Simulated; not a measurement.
# S4Co2Au2, PBEsol +U: a self-consistent calculation at fixed positions

Program: an electronic-structure code (development build), plane waves with its own PAW datasets. The cell is a known structure type with other elements put in, at an estimated volume. It was generated, and needn't be a real material.

## Input

Lengths are in Å, energies in eV and positions fractional. Keys for the starting density, mixing and convergence are left out.

```yaml
crystal:
  lattice:
    - [3.83683621, 3.82871483, 0.0]
    - [3.83683621, -3.82871483, 0.0]
    - [3.69385416, 0.0, -4.65714794]
  atoms:
    - { symbol: S, position: [0.998, 0.68, 0.773] }
    - { symbol: S, position: [0.68, 0.998, 0.273] }
    - { symbol: Co, position: [0.6173, 0.3747, 0.989], spin: 3.0 }
    - { symbol: Co, position: [0.3747, 0.6173, 0.489], spin: 3.0 }
    - { symbol: S, position: [0.511, 0.275, 0.713] }
    - { symbol: S, position: [0.275, 0.511, 0.213] }
    - { symbol: Au, position: [0.0947, 0.9053, 0.0] }
    - { symbol: Au, position: [0.9053, 0.0947, 0.5] }
kpoints:
  mp_grid: { grid: [4, 4, 4], shift: [0.5, 0.5, 0.0] }
magnetization:
  spin_polarized: true
scf:
  occupations: { method: gaussian, width: 0.1602 }
  lower_state_search: "off"
hamiltonian:
  pseudopotentials: { kind: paw }
  xc: pbesol
  hubbard:
    projectors: all-electron-ortho-atomic
    sites: [{ species: Co, l: d, u_eff: 7.0 }]
basis:
  ecutwfc: 420
```

## Result

- Free energy: -39733.2175 eV per cell, -4966.6522 eV per atom (its zero depends on the PAW datasets)
- Energy extrapolated to zero smearing: -39733.1932 eV per cell
- Valence electrons: 96
- k-points at the start of the run: 22
- Spin: collinear
- Total spin moment of the cell: about 4.3 μB

Electrons near each atom are the smooth valence density's integral over a sphere (radii in Å: S 1.32, Co 1.39, Au 1.40). The spheres may overlap, only waves up to 11 Å⁻¹ are summed, and the values aren't ionic charges. The spin moments are the program's own, from other spheres that don't overlap.

| Atom | Electrons | Spin moment, μB |
|---|---|---|
| S 1 | 5.78 | -0.06 |
| S 2 | 5.78 | -0.06 |
| Co 3 | 17.15 | 2.23 |
| Co 4 | 17.15 | 2.23 |
| S 5 | 5.68 | -0.07 |
| S 6 | 5.68 | -0.07 |
| Au 7 | 18.07 | -0.13 |
| Au 8 | 18.07 | -0.13 |

Long-wave Fourier components of the smooth valence density, as its integral over the cell times exp(-iG·r), in electrons:

| h k l | d, Å | Re | Im |
|---|---|---|---|
| 0 1 0 | 4.729 | 1.66 | -0.55 |
| 1 0 0 | 4.729 | 1.66 | -0.55 |
| 0 1 1 | 4.641 | 0.84 | -4.00 |
| 1 0 1 | 4.641 | -0.84 | 4.00 |
| 1 -1 0 | 3.829 | 9.29 | 0.00 |
| 1 1 0 | 3.006 | 47.2 | 11.0 |
| 1 -1 1 | 2.958 | 11.2 | -45.6 |
| 1 -1 -1 | 2.958 | -11.2 | -45.6 |
| 1 1 2 | 2.917 | 48.9 | -5.10 |
| 0 1 -1 | 2.720 | -1.88 | -2.38 |
| 1 0 -1 | 2.720 | 1.88 | 2.38 |
| 0 2 1 | 2.709 | -1.59 | 35.2 |
| 2 0 1 | 2.709 | 1.59 | -35.2 |
| 0 1 2 | 2.669 | 0.11 | -1.47 |

This state isn't known to be the ground state.
